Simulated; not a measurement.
# Br2PPbCs, PBE: a self-consistent calculation at fixed positions

Program: an electronic-structure code (development build), plane waves with its own PAW datasets. The cell is a crystal's, with a point defect. It was generated, and needn't be a real material.

## Input

Lengths are in Å, energies in eV and positions fractional. Keys for the starting density, mixing and convergence are left out.

```yaml
crystal:
  lattice:
    - [5.814388, -0.005945, 0.034976]
    - [-0.005945, 5.688601, 0.071005]
    - [0.034976, 0.071005, 5.540808]
  atoms:
    - { symbol: Br, position: [0.003611, 0.515685, 0.513776] }
    - { symbol: Br, position: [0.470298, 0.998743, 0.482191] }
    - { symbol: P, position: [0.510171, 0.490446, 0.013026] }
    - { symbol: Pb, position: [0.50293, 0.488624, 0.44105] }
    - { symbol: Cs, position: [0.985903, 0.964064, 0.952091] }
kpoints:
  mp_grid: { grid: [3, 3, 3], shift: [0.0, 0.0, 0.0] }
magnetization:
  spin_polarized: false
scf:
  occupations: { method: tetrahedron }
  lower_state_search: "off"
hamiltonian:
  pseudopotentials: { kind: paw }
  xc: pbe
basis:
  ecutwfc: 420
```

## Result

- Free energy: -23900.9272 eV per cell, -4780.1854 eV per atom (its zero depends on the PAW datasets)
- Valence electrons: 42
- k-points at the start of the run: 14
- Spin: not polarised

Electrons near each atom are the smooth valence density's integral over a sphere (radii in Å: Br 1.40, P 1.39, Pb 1.40, Cs 1.40). The spheres may overlap, only waves up to 11 Å⁻¹ are summed, and the values aren't ionic charges.

| Atom | Electrons |
|---|---|
| Br 1 | 6.07 |
| Br 2 | 6.08 |
| P 3 | 4.24 |
| Pb 4 | 12.00 |
| Cs 5 | 6.67 |

Long-wave Fourier components of the smooth valence density, as its integral over the cell times exp(-iG·r), in electrons:

| h k l | d, Å | Re | Im |
|---|---|---|---|
| 1 0 0 | 5.814 | -8.75 | -0.14 |
| 0 1 0 | 5.687 | -8.91 | 0.98 |
| 0 0 1 | 5.539 | -11.5 | -2.68 |
| 1 -1 0 | 4.070 | 8.32 | -2.98 |
| 1 1 0 | 4.061 | 8.20 | 1.63 |
| 1 0 1 | 4.035 | 10.2 | 7.28 |
| 0 1 1 | 4.019 | 9.63 | 5.20 |
| 1 0 -1 | 3.986 | 10.3 | -4.59 |
| 0 1 -1 | 3.919 | 10.7 | -3.14 |
| 1 1 1 | 3.318 | 4.19 | -1.19 |
| 1 -1 -1 | 3.295 | 4.73 | 2.82 |
| 1 -1 1 | 3.265 | 4.22 | -1.20 |
| 1 1 -1 | 3.234 | 4.39 | 2.88 |
| 2 0 0 | 2.907 | 16.7 | 0.87 |

This state isn't known to be the ground state.
